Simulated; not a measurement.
# FeSnAg2S3, PBE: a self-consistent calculation at fixed positions

Program: an electronic-structure code (development build), plane waves with its own PAW datasets. The cell is a crystal's, with a point defect. It was generated, and needn't be a real material.

## Input

Lengths are in Å, energies in eV and positions fractional. Keys for the starting density, mixing and convergence are left out.

```yaml
crystal:
  lattice:
    - [-0.022069, 5.777407, 0.094261]
    - [5.784524, -0.022069, -0.013298]
    - [2.893923, 2.787678, -5.399279]
  atoms:
    - { symbol: Fe, position: [0.963298, 0.967916, 0.992223] }
    - { symbol: Sn, position: [0.475681, 0.489042, 0.03278] }
    - { symbol: Ag, position: [0.245566, 0.705216, 0.51326] }
    - { symbol: Ag, position: [0.756809, 0.261699, 0.485336] }
    - { symbol: S, position: [0.637218, 0.151316, 0.232816] }
    - { symbol: S, position: [0.889806, 0.880258, 0.736098] }
    - { symbol: S, position: [0.114752, 0.652349, 0.247016] }
kpoints:
  mp_grid: { grid: [4, 4, 4], shift: [0.5, 0.5, 0.5] }
magnetization:
  spin_polarized: false
scf:
  occupations: { method: fermi_dirac }
  lower_state_search: "off"
hamiltonian:
  pseudopotentials: { kind: paw }
  xc: pbe
basis:
  ecutwfc: 420
```

## Result

- Free energy: -28389.6819 eV per cell, -4055.6688 eV per atom (its zero depends on the PAW datasets)
- Energy extrapolated to zero smearing: -28389.5002 eV per cell
- Valence electrons: 86
- k-points at the start of the run: 32
- Spin: not polarised

Electrons near each atom are the smooth valence density's integral over a sphere (radii in Å: Fe 1.40, Sn 1.40, Ag 1.40, S 1.32). The spheres may overlap, only waves up to 11 Å⁻¹ are summed, and the values aren't ionic charges.

| Atom | Electrons |
|---|---|
| Fe 1 | 15.39 |
| Sn 2 | 12.28 |
| Ag 3 | 18.01 |
| Ag 4 | 18.08 |
| S 5 | 5.44 |
| S 6 | 5.40 |
| S 7 | 5.45 |

Long-wave Fourier components of the smooth valence density, as its integral over the cell times exp(-iG·r), in electrons:

| h k l | d, Å | Re | Im |
|---|---|---|---|
| 0 0 1 | 5.438 | -7.35 | -6.44 |
| 1 0 0 | 5.171 | 7.71 | 4.87 |
| 0 1 1 | 5.116 | 2.26 | 7.99 |
| 0 1 0 | 5.098 | 0.22 | 4.57 |
| 1 0 1 | 5.032 | 1.06 | 7.45 |
| 1 -1 0 | 4.102 | -10.3 | 3.02 |
| 1 1 1 | 4.072 | -4.20 | 2.59 |
| 1 -1 -1 | 3.317 | 47.3 | -10.1 |
| 1 1 0 | 3.291 | 46.8 | 18.4 |
| 1 -1 1 | 3.234 | 44.6 | 5.93 |
| 1 1 2 | 3.228 | 44.8 | -1.44 |
| 1 0 -1 | 3.117 | 1.51 | -2.56 |
| 0 1 2 | 3.078 | 1.16 | 3.67 |
| 0 1 -1 | 3.066 | 11.9 | -2.05 |

This state isn't known to be the ground state.
